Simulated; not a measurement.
# Eu4Pd4H2, PBE: a self-consistent calculation at fixed positions

Program: an electronic-structure code (development build), plane waves with its own PAW datasets. The cell is a known structure type with other elements put in, then strained and with its atoms displaced. It was generated, and needn't be a real material.

## Input

Lengths are in Å, energies in eV and positions fractional. Keys for the starting density, mixing and convergence are left out.

```yaml
crystal:
  lattice:
    - [-5.384549, -0.304872, 2.974888]
    - [5.410481, 0.247047, 3.019575]
    - [0.425863, 7.904731, 2.922685]
  atoms:
    - { symbol: Eu, position: [0.36516, 0.662033, 0.12899] }
    - { symbol: Eu, position: [0.690492, 0.374298, 0.901575] }
    - { symbol: Eu, position: [0.350698, 0.549568, 0.608399] }
    - { symbol: Eu, position: [0.18084, 0.010184, 0.416643] }
    - { symbol: Pd, position: [0.733563, 0.079778, 0.246953] }
    - { symbol: Pd, position: [0.320769, 0.065148, 0.74108] }
    - { symbol: Pd, position: [0.795676, 0.989176, 0.735595] }
    - { symbol: Pd, position: [0.720469, 0.54056, 0.255396] }
    - { symbol: H, position: [0.032058, 0.062917, 0.00581] }
    - { symbol: H, position: [0.749771, 0.254545, 0.490882] }
kpoints:
  mp_grid: { grid: [4, 4, 3], shift: [0.5, 0.0, 0.0] }
magnetization:
  spin_polarized: true
scf:
  occupations: { method: fermi_dirac, width: 0.018 }
hamiltonian:
  pseudopotentials: { kind: paw }
  xc: pbe
basis:
  ecutwfc: 420
```

## Result

- Free energy: -62989.8673 eV per cell, -6298.9867 eV per atom (its zero depends on the PAW datasets)
- Energy extrapolated to zero smearing: -62989.8626 eV per cell
- Valence electrons: 142
- k-points at the start of the run: 24
- Spin: collinear
- Total spin moment of the cell: about 28.5 μB

Electrons near each atom are the smooth valence density's integral over a sphere (radii in Å: Eu 1.40, Pd 1.40, H 0.66). The spheres may overlap, only waves up to 11 Å⁻¹ are summed, and the values aren't ionic charges. The spin moments are the program's own, from other spheres that don't overlap.

| Atom | Electrons | Spin moment, μB |
|---|---|---|
| Eu 1 | 14.80 | 6.76 |
| Eu 2 | 14.78 | 6.74 |
| Eu 3 | 14.79 | 6.76 |
| Eu 4 | 14.78 | 6.79 |
| Pd 5 | 17.12 | -0.05 |
| Pd 6 | 17.17 | -0.04 |
| Pd 7 | 17.07 | -0.04 |
| Pd 8 | 17.11 | -0.04 |
| H 9 | 0.47 | -0.03 |
| H 10 | 0.47 | -0.02 |

Long-wave Fourier components of the smooth valence density, as its integral over the cell times exp(-iG·r), in electrons:

| h k l | d, Å | Re | Im |
|---|---|---|---|
| 0 0 1 | 7.901 | -4.84 | -0.42 |
| 1 -1 0 | 5.376 | 4.12 | -0.55 |
| 1 0 0 | 5.052 | -22.0 | 11.5 |
| 0 1 1 | 5.039 | -2.50 | 13.8 |
| 0 1 0 | 4.940 | 13.0 | -4.66 |
| 1 0 1 | 4.855 | 7.99 | 18.0 |
| 1 -1 -1 | 4.674 | -16.7 | -6.34 |
| 1 -1 1 | 4.246 | -11.7 | 5.46 |
| 0 0 2 | 3.950 | -42.1 | -5.65 |
| 1 0 -1 | 3.836 | -21.2 | 19.3 |
| 0 1 2 | 3.784 | -2.00 | 17.5 |
| 0 1 -1 | 3.661 | -22.8 | -15.5 |
| 1 0 2 | 3.587 | -11.0 | -15.4 |
| 1 -1 -2 | 3.352 | -39.3 | -4.13 |

This state isn't known to be the ground state.
